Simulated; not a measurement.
# KF4, r2SCAN: a self-consistent calculation at fixed positions

Program: an electronic-structure code (development build), plane waves with its own PAW datasets. The system is an isolated atom, molecule or cluster in a periodic box.

## Input

Lengths are in Å, energies in eV and positions fractional. Keys for the starting density, mixing and convergence are left out.

```yaml
crystal:
  lattice:
    - [13.893512, 0.0, 0.0]
    - [0.0, 13.883448, 0.0]
    - [0.0, 0.0, 13.499296]
  atoms:
    - { symbol: K, position: [0.481624638, 0.481577825, 0.49339326] }
    - { symbol: F, position: [0.480900462, 0.35082427, 0.639192244] }
    - { symbol: F, position: [0.649429847, 0.485705994, 0.405383775] }
    - { symbol: F, position: [0.444121956, 0.64917573, 0.561914211] }
    - { symbol: F, position: [0.350570153, 0.426250048, 0.360807756] }
kpoints:
  mp_grid: { grid: [1, 1, 1], shift: [0.0, 0.0, 0.0] }
magnetization:
  spin_polarized: true
scf:
  occupations: { method: fermi_dirac }
hamiltonian:
  pseudopotentials: { kind: paw }
  xc: r2scan
basis:
  ecutwfc: 500
```

## Result

- Free energy: -4772.6498 eV per cell, -954.5300 eV per atom (its zero depends on the PAW datasets)
- Energy extrapolated to zero smearing: -4772.5383 eV per cell
- Valence electrons: 37
- k-points at the start of the run: 1
- Spin: collinear
- Total spin moment of the cell: about 3.0 μB

Electrons near each atom are the smooth valence density's integral over a sphere (radii in Å: K 1.40, F 0.96). The spheres may overlap, only waves up to 11 Å⁻¹ are summed, and the values aren't ionic charges. The spin moments are the program's own, from other spheres that don't overlap.

| Atom | Electrons | Spin moment, μB |
|---|---|---|
| K 1 | 7.82 | 0.00 |
| F 2 | 6.38 | 0.74 |
| F 3 | 6.39 | 0.73 |
| F 4 | 6.40 | 0.71 |
| F 5 | 6.38 | 0.74 |

Long-wave Fourier components of the smooth valence density, as its integral over the cell times exp(-iG·r), in electrons:

| h k l | d, Å | Re | Im |
|---|---|---|---|
| 1 0 0 | 13.893 | -30.0 | -4.21 |
| 0 1 0 | 13.883 | -29.8 | -4.72 |
| 0 0 1 | 13.499 | -29.5 | -1.61 |
| 1 1 0 | 9.821 | 22.7 | 5.64 |
| 1 -1 0 | 9.821 | 24.4 | -1.16 |
| 1 0 1 | 9.682 | 24.7 | 0.58 |
| 1 0 -1 | 9.682 | 24.0 | 4.62 |
| 0 1 1 | 9.678 | 23.4 | 6.09 |
| 0 1 -1 | 9.678 | 24.6 | -2.46 |
| 1 1 1 | 7.941 | -20.2 | -1.10 |
| 1 1 -1 | 7.941 | -18.7 | -3.17 |
| 1 -1 1 | 7.941 | -18.8 | -2.71 |
| 1 -1 -1 | 7.941 | -19.7 | 2.62 |
| 2 0 0 | 6.947 | 15.0 | 7.72 |

This state isn't known to be the ground state.
